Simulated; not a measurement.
# BiMg4Ge3, r2SCAN: a self-consistent calculation at fixed positions

Program: an electronic-structure code (development build), plane waves with its own PAW datasets. The cell is a known structure type with other elements put in, then strained and with its atoms displaced. It was generated, and needn't be a real material.

## Input

Lengths are in Å, energies in eV and positions fractional. Keys for the starting density, mixing and convergence are left out.

```yaml
crystal:
  lattice:
    - [4.633641, 0.051211, -0.013311]
    - [0.051211, 4.518653, 0.004611]
    - [-0.024868, 0.008614, 8.560684]
  atoms:
    - { symbol: Bi, position: [0.969562, 0.993437, 0.999928] }
    - { symbol: Mg, position: [0.987366, 0.501749, 0.316417] }
    - { symbol: Mg, position: [0.51015, 0.008537, 0.317624] }
    - { symbol: Mg, position: [0.012371, 0.514216, 0.668836] }
    - { symbol: Mg, position: [0.498011, 0.010228, 0.673904] }
    - { symbol: Ge, position: [0.996712, 0.004964, 0.495387] }
    - { symbol: Ge, position: [0.505255, 0.501018, 0.150851] }
    - { symbol: Ge, position: [0.497328, 0.513308, 0.847898] }
kpoints:
  mp_grid: { grid: [4, 4, 2], shift: [0.0, 0.5, 0.5] }
magnetization:
  spin_polarized: false
scf:
  occupations: { method: fermi_dirac }
  lower_state_search: "off"
hamiltonian:
  pseudopotentials: { kind: paw }
  xc: r2scan
basis:
  ecutwfc: 500
```

## Result

- Free energy: -33025.7251 eV per cell, -4128.2156 eV per atom (its zero depends on the PAW datasets)
- Energy extrapolated to zero smearing: -33025.6702 eV per cell
- Valence electrons: 97
- k-points at the start of the run: 16
- Spin: not polarised

Electrons near each atom are the smooth valence density's integral over a sphere (radii in Å: Bi 1.40, Mg 1.40, Ge 1.40). The spheres may overlap, only waves up to 11 Å⁻¹ are summed, and the values aren't ionic charges.

| Atom | Electrons |
|---|---|
| Bi 1 | 12.64 |
| Mg 2 | 8.97 |
| Mg 3 | 8.97 |
| Mg 4 | 8.95 |
| Mg 5 | 8.94 |
| Ge 6 | 13.15 |
| Ge 7 | 12.97 |
| Ge 8 | 12.91 |

Long-wave Fourier components of the smooth valence density, as its integral over the cell times exp(-iG·r), in electrons:

| h k l | d, Å | Re | Im |
|---|---|---|---|
| 0 0 1 | 8.561 | -0.79 | -0.93 |
| 1 0 0 | 4.633 | -0.75 | 2.99 |
| 0 1 0 | 4.518 | -0.57 | 0.98 |
| 0 0 2 | 4.280 | -5.27 | -0.82 |
| 1 0 -1 | 4.084 | -16.6 | 2.23 |
| 1 0 1 | 4.064 | -12.3 | 1.16 |
| 0 1 1 | 3.999 | -15.1 | 1.21 |
| 0 1 -1 | 3.992 | -12.7 | 1.53 |
| 1 1 0 | 3.271 | 9.71 | 2.75 |
| 1 -1 0 | 3.199 | 9.44 | 1.30 |
| 1 0 -2 | 3.153 | 26.0 | 1.04 |
| 1 0 2 | 3.135 | 24.1 | 1.68 |
| 0 1 2 | 3.111 | 24.0 | 0.83 |
| 0 1 -2 | 3.104 | 24.6 | -1.12 |

This state isn't known to be the ground state.
